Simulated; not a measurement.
# Ba2Co2S4, revPBE0: a self-consistent calculation at fixed positions

Program: an electronic-structure code (development build), plane waves with its own PAW datasets. The cell is strained, with displaced atoms. It was generated, and needn't be a real material.

## Input

Lengths are in Å, energies in eV and positions fractional. Keys for the starting density, mixing and convergence are left out.

```yaml
crystal:
  lattice:
    - [4.639712, 0.000957, -0.005529]
    - [0.00187, 9.066306, -0.00584]
    - [-0.040326, -0.002993, 4.638327]
  atoms:
    - { symbol: Ba, position: [0.752089, 0.194945, 0.782107] }
    - { symbol: Ba, position: [0.231022, 0.786684, 0.274402] }
    - { symbol: Co, position: [0.770573, 0.592638, 0.80442] }
    - { symbol: Co, position: [0.23721, 0.396919, 0.256827] }
    - { symbol: S, position: [0.741717, 0.82099, 0.709612] }
    - { symbol: S, position: [0.238586, 0.158346, 0.257864] }
    - { symbol: S, position: [0.802041, 0.495166, 0.258661] }
    - { symbol: S, position: [0.260082, 0.505508, 0.754935] }
kpoints:
  mp_grid: { grid: [3, 1, 3], shift: [0, 0, 0] }
magnetization:
  spin_polarized: false
scf:
  occupations: { method: cold, width: 0.066 }
hamiltonian:
  pseudopotentials: { kind: paw }
  xc: revpbe0
basis:
  ecutwfc: 420
```

## Result

The hybrid ran on the mesh above. Its free energy and density were then corrected to a 4×2×4 mesh, by adding the change that a revPBE run showed between the two meshes.

- Free energy: -25797.1553 eV per cell, -3224.6444 eV per atom (its zero depends on the PAW datasets)
- Valence electrons: 78
- k-points at the start of the run: 5
- Spin: not polarised

Electrons near each atom are the smooth valence density's integral over a sphere (radii in Å: Ba 1.40, Co 1.39, S 1.32). The spheres may overlap, only waves up to 11 Å⁻¹ are summed, and the values aren't ionic charges.

| Atom | Electrons |
|---|---|
| Ba 1 | 7.31 |
| Ba 2 | 7.33 |
| Co 3 | 16.71 |
| Co 4 | 16.68 |
| S 5 | 5.47 |
| S 6 | 5.42 |
| S 7 | 5.40 |
| S 8 | 5.35 |

Long-wave Fourier components of the smooth valence density, as its integral over the cell times exp(-iG·r), in electrons:

| h k l | d, Å | Re | Im |
|---|---|---|---|
| 0 1 0 | 9.066 | -27.4 | -0.20 |
| 1 0 0 | 4.639 | 5.14 | -0.29 |
| 0 0 1 | 4.638 | 3.20 | -1.05 |
| 0 2 0 | 4.533 | 3.86 | -1.12 |
| 0 1 -1 | 4.131 | 9.31 | 0.23 |
| 1 1 0 | 4.131 | -16.2 | 0.26 |
| 1 -1 0 | 4.130 | 9.72 | -0.52 |
| 0 1 1 | 4.127 | -17.0 | 0.66 |
| 1 0 -1 | 3.296 | 33.8 | 6.97 |
| 1 0 1 | 3.264 | -32.7 | 4.00 |
| 0 2 -1 | 3.244 | -21.2 | -7.03 |
| 1 2 0 | 3.243 | 24.2 | 0.59 |
| 1 -2 0 | 3.242 | -21.8 | 1.83 |
| 0 2 1 | 3.240 | 25.2 | -4.61 |

This state isn't known to be the ground state.
